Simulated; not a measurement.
# Tl2HgGeAu4, PBE: a self-consistent calculation at fixed positions

Program: an electronic-structure code (development build), plane waves with its own PAW datasets. The cell is a known structure type with other elements put in, then strained and with its atoms displaced. It was generated, and needn't be a real material.

## Input

Lengths are in Å, energies in eV and positions fractional. Keys for the starting density, mixing and convergence are left out.

```yaml
crystal:
  lattice:
    - [-3.806575, 3.662314, 3.230989]
    - [3.697971, -3.712371, 3.161769]
    - [3.874845, 3.780642, -3.290173]
  atoms:
    - { symbol: Tl, position: [0.463206, 0.066587, 0.553142] }
    - { symbol: Tl, position: [0.019128, 0.496891, 0.517415] }
    - { symbol: Hg, position: [0.49377, 0.472606, 0.968689] }
    - { symbol: Ge, position: [0.0103, 0.994468, 0.023246] }
    - { symbol: Au, position: [0.371692, 0.342737, 0.339604] }
    - { symbol: Au, position: [0.588267, 0.893846, 0.907621] }
    - { symbol: Au, position: [0.065926, 0.081406, 0.67389] }
    - { symbol: Au, position: [0.968729, 0.612631, 0.013913] }
kpoints:
  mp_grid: { grid: [4, 4, 4], shift: [0.5, 0.0, 0.5] }
magnetization:
  spin_polarized: false
scf:
  occupations: { method: fermi_dirac }
  lower_state_search: "off"
hamiltonian:
  pseudopotentials: { kind: paw }
  xc: pbe
basis:
  ecutwfc: 420
```

## Result

- Free energy: -93587.8704 eV per cell, -11698.4838 eV per atom (its zero depends on the PAW datasets)
- Energy extrapolated to zero smearing: -93587.8182 eV per cell
- Valence electrons: 136
- k-points at the start of the run: 32
- Spin: not polarised

Electrons near each atom are the smooth valence density's integral over a sphere (radii in Å: Tl 1.40, Hg 1.40, Ge 1.40, Au 1.40). The spheres may overlap, only waves up to 11 Å⁻¹ are summed, and the values aren't ionic charges.

| Atom | Electrons |
|---|---|
| Tl 1 | 11.41 |
| Tl 2 | 11.27 |
| Hg 3 | 19.06 |
| Ge 4 | 14.24 |
| Au 5 | 18.18 |
| Au 6 | 18.08 |
| Au 7 | 18.11 |
| Au 8 | 18.02 |

Long-wave Fourier components of the smooth valence density, as its integral over the cell times exp(-iG·r), in electrons:

| h k l | d, Å | Re | Im |
|---|---|---|---|
| 0 0 1 | 5.354 | 22.1 | 14.2 |
| 1 -1 0 | 5.260 | 26.7 | -7.10 |
| 1 0 -1 | 4.965 | 5.54 | 14.7 |
| 0 1 -1 | 4.885 | 0.56 | 6.21 |
| 1 0 0 | 4.811 | 1.11 | -11.1 |
| 0 1 0 | 4.803 | 0.25 | -7.45 |
| 1 -1 -1 | 3.784 | 23.3 | 4.42 |
| 1 -1 1 | 3.721 | 3.95 | -1.50 |
| 1 1 -1 | 3.195 | -5.41 | 2.37 |
| 1 0 -2 | 3.047 | 6.47 | 40.5 |
| 0 1 -2 | 3.012 | -10.1 | 28.2 |
| 2 -1 -1 | 2.995 | -8.09 | -35.7 |
| 0 1 1 | 2.955 | -9.01 | 39.8 |
| 2 -1 0 | 2.944 | -11.0 | -25.5 |

This state isn't known to be the ground state.
